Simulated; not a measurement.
# CoS4In2, LDA with spin-orbit coupling: a self-consistent calculation at fixed positions

Program: an electronic-structure code (development build), plane waves with its own PAW datasets. The cell is a known structure type with other elements put in, at an estimated volume. It was generated, and needn't be a real material.

## Input

Lengths are in Å, energies in eV and positions fractional. Keys for the starting density, mixing and convergence are left out.

```yaml
crystal:
  lattice:
    - [0.0, 4.57383301, 0.0]
    - [4.57383301, 0.0, 0.0]
    - [2.28691651, 2.28691651, -6.98153966]
  atoms:
    - { symbol: Co, position: [0.0, 0.0, 0.0], spin: 3, spin_axis: [0.29722, 0.29722, -0.90737] }
    - { symbol: S, position: [0.5, 0.0, 0.0] }
    - { symbol: S, position: [0.0, 0.5, 0.0] }
    - { symbol: In, position: [0.3529, 0.3529, 0.2942] }
    - { symbol: In, position: [0.6471, 0.6471, 0.7058] }
    - { symbol: S, position: [0.75, 0.25, 0.5] }
    - { symbol: S, position: [0.25, 0.75, 0.5] }
kpoints:
  mp_grid: { grid: [4, 4, 3], shift: [0.0, 0.0, 0.0] }
magnetization:
  noncollinear: true
  spin_orbit: true
scf:
  occupations: { method: methfessel_paxton, width: 0.027 }
hamiltonian:
  pseudopotentials: { kind: paw_fr }
  xc: lda
basis:
  ecutwfc: 420
```

## Result

- Free energy: -19459.0535 eV per cell, -2779.8648 eV per atom (its zero depends on the PAW datasets)
- Energy extrapolated to zero smearing: -19459.0533 eV per cell
- Valence electrons: 67
- k-points at the start of the run: 17
- Spin: spinor wavefunctions
- Total spin moment of the cell: about (1.2, 1.2, 0.0) μB

Electrons near each atom are the smooth valence density's integral over a sphere (radii in Å: Co 1.39, S 1.32, In 1.40). The spheres may overlap, only waves up to 11 Å⁻¹ are summed, and the values aren't ionic charges. The spin moments are the program's own, under a smooth weight round each atom that overlaps its neighbours', so an atom can show some of a neighbour's spin and they needn't add up to the total.

| Atom | Electrons | Spin moment (x, y, z), μB |
|---|---|---|
| Co 1 | 16.63 | 0.99, 0.99, 0.01 |
| S 2 | 5.25 | 0.08, 0.08, 0.00 |
| S 3 | 5.25 | 0.08, 0.08, 0.00 |
| In 4 | 11.30 | -0.01, -0.01, 0.00 |
| In 5 | 11.30 | -0.01, -0.01, 0.00 |
| S 6 | 5.21 | 0.03, 0.03, 0.00 |
| S 7 | 5.21 | 0.03, 0.03, 0.00 |

Long-wave Fourier components of the smooth valence density, as its integral over the cell times exp(-iG·r), in electrons:

| h k l | d, Å | Re | Im |
|---|---|---|---|
| 0 0 1 | 6.981 | 9.57 | 0.00 |
| 0 1 1 | 4.347 | 2.84 | 0.00 |
| 1 0 1 | 4.347 | 2.84 | 0.00 |
| 0 1 0 | 4.347 | 2.84 | 0.00 |
| 1 0 0 | 4.347 | 2.84 | 0.00 |
| 0 0 2 | 3.491 | 12.1 | 0.00 |
| 0 1 2 | 3.262 | 28.0 | 0.00 |
| 1 0 2 | 3.262 | 28.0 | 0.00 |
| 0 1 -1 | 3.262 | 28.0 | 0.00 |
| 1 0 -1 | 3.262 | 28.0 | 0.00 |
| 1 1 1 | 3.234 | 17.2 | 0.00 |
| 1 -1 0 | 3.234 | 17.2 | 0.00 |
| 1 1 2 | 2.935 | 8.44 | 0.00 |
| 1 -1 1 | 2.935 | 8.44 | 0.00 |

This state isn't known to be the ground state.
